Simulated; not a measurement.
# Se4TiZr, a composed functional: a self-consistent calculation at fixed positions

Program: an electronic-structure code (development build), plane waves with its own PAW datasets. The cell matches entry 1523424 of the Crystallography Open Database, at 0.976 times its volume per atom.

## Input

Lengths are in Å, energies in eV and positions fractional. Keys for the starting density, mixing and convergence are left out.

```yaml
crystal:
  lattice:
    - [6.04993, 0.0, 0.0]
    - [0.0, 3.638884, 0.0]
    - [0.0, 0.0, 6.149109]
  atoms:
    - { symbol: Se, position: [0.25, 0.0, 0.33], spin: 0.0 }
    - { symbol: Se, position: [0.75, 0.0, 0.67], spin: 0.0 }
    - { symbol: Ti, position: [0.0, 0.0, 0.0], spin: 1.0 }
    - { symbol: Se, position: [0.25, 0.5, 0.83], spin: 0.0 }
    - { symbol: Se, position: [0.75, 0.5, 0.17], spin: 0.0 }
    - { symbol: Zr, position: [0.0, 0.5, 0.5], spin: 0.0 }
kpoints:
  mp_grid: { grid: [2, 3, 2], shift: [0, 0, 0] }
magnetization:
  spin_polarized: true
scf:
  occupations: { method: fermi_dirac }
hamiltonian:
  pseudopotentials: { kind: paw }
  xc:
    exchange: pbe
    correlation: pbe
    exx: [{ coeff: 0.286, omega: 0.936 }, { coeff: 0.089 }]
basis:
  ecutwfc: 420
```

## Result

The hybrid ran on the mesh above. Its free energy and density were then corrected to a 3×5×3 mesh, by adding the change that a PBE run showed between the two meshes.

- Free energy: -28574.9273 eV per cell, -4762.4879 eV per atom (its zero depends on the PAW datasets)
- Valence electrons: 88
- k-points at the start of the run: 8
- Spin: collinear
- Total spin moment of the cell: about -0.1 μB

Electrons near each atom are the smooth valence density's integral over a sphere (radii in Å: Se 1.40, Ti 1.40, Zr 1.40). The spheres may overlap, only waves up to 11 Å⁻¹ are summed, and the values aren't ionic charges. The spin moments are the program's own, from other spheres that don't overlap.

| Atom | Electrons | Spin moment, μB |
|---|---|---|
| Se 1 | 15.21 | 0.00 |
| Se 2 | 15.21 | 0.00 |
| Ti 3 | 10.89 | -0.09 |
| Se 4 | 15.16 | 0.01 |
| Se 5 | 15.16 | 0.01 |
| Zr 6 | 10.26 | -0.01 |

Long-wave Fourier components of the smooth valence density, as its integral over the cell times exp(-iG·r), in electrons:

| h k l | d, Å | Re | Im |
|---|---|---|---|
| 0 0 1 | 6.149 | 0.52 | 0.00 |
| 1 0 0 | 6.050 | 20.0 | 0.00 |
| 1 0 1 | 4.313 | 0.82 | 0.00 |
| 1 0 -1 | 4.313 | 0.88 | 0.00 |
| 0 1 0 | 3.639 | 1.08 | 0.00 |
| 0 1 1 | 3.132 | -8.06 | 0.00 |
| 0 1 -1 | 3.132 | -8.06 | 0.00 |
| 1 1 0 | 3.118 | 1.28 | 0.00 |
| 1 -1 0 | 3.118 | 1.28 | 0.00 |
| 0 0 2 | 3.075 | -10.4 | 0.00 |
| 2 0 0 | 3.025 | -30.7 | 0.00 |
| 1 1 1 | 2.781 | -24.3 | 0.00 |
| 1 1 -1 | 2.781 | 48.3 | 0.00 |
| 1 -1 1 | 2.781 | -24.3 | 0.00 |

This state isn't known to be the ground state.
